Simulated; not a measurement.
# Se4Bi2In2, PBEsol with spin-orbit coupling: a self-consistent calculation at fixed positions

Program: an electronic-structure code (development build), plane waves with its own PAW datasets. The cell is a known structure type with other elements put in, at an estimated volume. It was generated, and needn't be a real material.

## Input

Lengths are in Å, energies in eV and positions fractional. Keys for the starting density, mixing and convergence are left out.

```yaml
crystal:
  lattice:
    - [0.0, 6.333125, 0.0]
    - [6.333125, 0.0, 0.0]
    - [3.166562, 3.166562, -6.050359]
  atoms:
    - { symbol: Se, position: [0.375, 0.385, 0.75] }
    - { symbol: Se, position: [0.615, 0.125, 0.25] }
    - { symbol: Se, position: [0.875, 0.865, 0.75] }
    - { symbol: Se, position: [0.135, 0.625, 0.25] }
    - { symbol: Bi, position: [0.0, 0.0, 0.0] }
    - { symbol: Bi, position: [0.75, 0.25, 0.5] }
    - { symbol: In, position: [0.5, 0.5, 0.0] }
    - { symbol: In, position: [0.25, 0.75, 0.5] }
kpoints:
  mp_grid: { grid: [3, 3, 3], shift: [0.0, 0.0, 0.0] }
magnetization:
  noncollinear: true
  spin_orbit: true
scf:
  occupations: { method: fermi_dirac, width: 0.1446 }
hamiltonian:
  pseudopotentials: { kind: paw_fr }
  xc: pbesol
basis:
  ecutwfc: 420
```

## Result

- Free energy: -57317.5621 eV per cell, -7164.6953 eV per atom (its zero depends on the PAW datasets)
- Energy extrapolated to zero smearing: -57317.4565 eV per cell
- Valence electrons: 120
- k-points at the start of the run: 6
- Spin: spinor wavefunctions, with every site's spin moment under 0.01 μB

Electrons near each atom are the smooth valence density's integral over a sphere (radii in Å: Se 1.40, Bi 1.40, In 1.40). The spheres may overlap, only waves up to 11 Å⁻¹ are summed, and the values aren't ionic charges.

| Atom | Electrons |
|---|---|
| Se 1 | 15.08 |
| Se 2 | 15.08 |
| Se 3 | 15.08 |
| Se 4 | 15.08 |
| Bi 5 | 12.90 |
| Bi 6 | 12.90 |
| In 7 | 11.48 |
| In 8 | 11.48 |

Long-wave Fourier components of the smooth valence density, as its integral over the cell times exp(-iG·r), in electrons:

| h k l | d, Å | Re | Im |
|---|---|---|---|
| 0 1 0 | 5.611 | 0.08 | -0.08 |
| 0 1 1 | 5.611 | 0.08 | 0.08 |
| 1 0 0 | 5.611 | 0.08 | 0.08 |
| 1 0 1 | 5.611 | 0.08 | -0.08 |
| 1 1 0 | 3.599 | 36.0 | 48.2 |
| 1 1 2 | 3.599 | 36.0 | -48.2 |
| 1 -1 1 | 3.599 | 36.0 | 48.2 |
| 1 -1 -1 | 3.599 | 36.0 | -48.2 |
| 0 1 -1 | 3.402 | 1.66 | 1.66 |
| 1 0 -1 | 3.402 | 1.66 | -1.66 |
| 0 1 2 | 3.402 | 1.66 | -1.66 |
| 1 0 2 | 3.402 | 1.66 | 1.66 |
| 0 2 1 | 3.167 | -12.3 | 0.00 |
| 2 0 1 | 3.167 | -12.3 | 0.00 |

This state isn't known to be the ground state.
